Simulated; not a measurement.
# B4Ir4Eu2, PBE: a self-consistent calculation at fixed positions

Program: an electronic-structure code (development build), plane waves with its own PAW datasets. The cell matches entry 1510674 of the Crystallography Open Database, at 1.025 times its volume per atom.

## Input

Lengths are in Å, energies in eV and positions fractional. Keys for the starting density, mixing and convergence are left out.

```yaml
crystal:
  lattice:
    - [0.0, 4.71008882, 3.03183925]
    - [5.3800779, 0.0, 3.03183925]
    - [5.3800779, 4.71008882, 0.0]
  atoms:
    - { symbol: B, position: [0.449, 0.801, 0.449] }
    - { symbol: B, position: [0.801, 0.449, 0.801] }
    - { symbol: B, position: [0.551, 0.199, 0.551] }
    - { symbol: B, position: [0.199, 0.551, 0.199] }
    - { symbol: Ir, position: [0.75525, 0.49475, 0.49475] }
    - { symbol: Ir, position: [0.49475, 0.75525, 0.75525] }
    - { symbol: Ir, position: [0.24475, 0.50525, 0.50525] }
    - { symbol: Ir, position: [0.50525, 0.24475, 0.24475] }
    - { symbol: Eu, position: [0.125, 0.125, 0.125] }
    - { symbol: Eu, position: [0.875, 0.875, 0.875] }
kpoints:
  mp_grid: { grid: [4, 4, 4], shift: [0.0, 0.0, 0.0] }
magnetization:
  spin_polarized: true
scf:
  occupations: { method: fermi_dirac }
hamiltonian:
  pseudopotentials: { kind: paw }
  xc: pbe
basis:
  ecutwfc: 420
```

## Result

- Free energy: -65904.8898 eV per cell, -6590.4890 eV per atom (its zero depends on the PAW datasets)
- Energy extrapolated to zero smearing: -65904.7781 eV per cell
- Valence electrons: 114
- k-points at the start of the run: 18
- Spin: collinear
- Total spin moment of the cell: about 13.6 μB

Electrons near each atom are the smooth valence density's integral over a sphere (radii in Å: B 1.15, Ir 1.40, Eu 1.40). The spheres may overlap, only waves up to 11 Å⁻¹ are summed, and the values aren't ionic charges. The spin moments are the program's own, from other spheres that don't overlap.

| Atom | Electrons | Spin moment, μB |
|---|---|---|
| B 1 | 3.12 | -0.01 |
| B 2 | 3.12 | -0.01 |
| B 3 | 3.12 | -0.01 |
| B 4 | 3.12 | -0.01 |
| Ir 5 | 16.36 | -0.01 |
| Ir 6 | 16.36 | -0.01 |
| Ir 7 | 16.36 | -0.01 |
| Ir 8 | 16.36 | -0.01 |
| Eu 9 | 14.80 | 6.63 |
| Eu 10 | 14.80 | 6.63 |

Long-wave Fourier components of the smooth valence density, as its integral over the cell times exp(-iG·r), in electrons:

| h k l | d, Å | Re | Im |
|---|---|---|---|
| 0 0 1 | 4.608 | -10.3 | 0.00 |
| 0 1 0 | 4.608 | -10.3 | 0.00 |
| 1 0 0 | 4.608 | -10.3 | 0.00 |
| 1 1 1 | 4.608 | 10.3 | 0.00 |
| 1 1 2 | 3.544 | -14.8 | 0.00 |
| 1 -1 0 | 3.544 | 14.8 | 0.00 |
| 0 1 2 | 2.934 | -33.1 | 0.00 |
| 0 2 1 | 2.934 | -33.1 | 0.00 |
| 1 2 2 | 2.934 | -33.1 | 0.00 |
| 1 -1 -1 | 2.934 | 33.1 | 0.00 |
| 1 0 2 | 2.699 | 1.64 | 0.00 |
| 1 -1 1 | 2.699 | -1.64 | 0.00 |
| 2 0 1 | 2.699 | 1.64 | 0.00 |
| 2 1 2 | 2.699 | 1.64 | 0.00 |

This state isn't known to be the ground state.
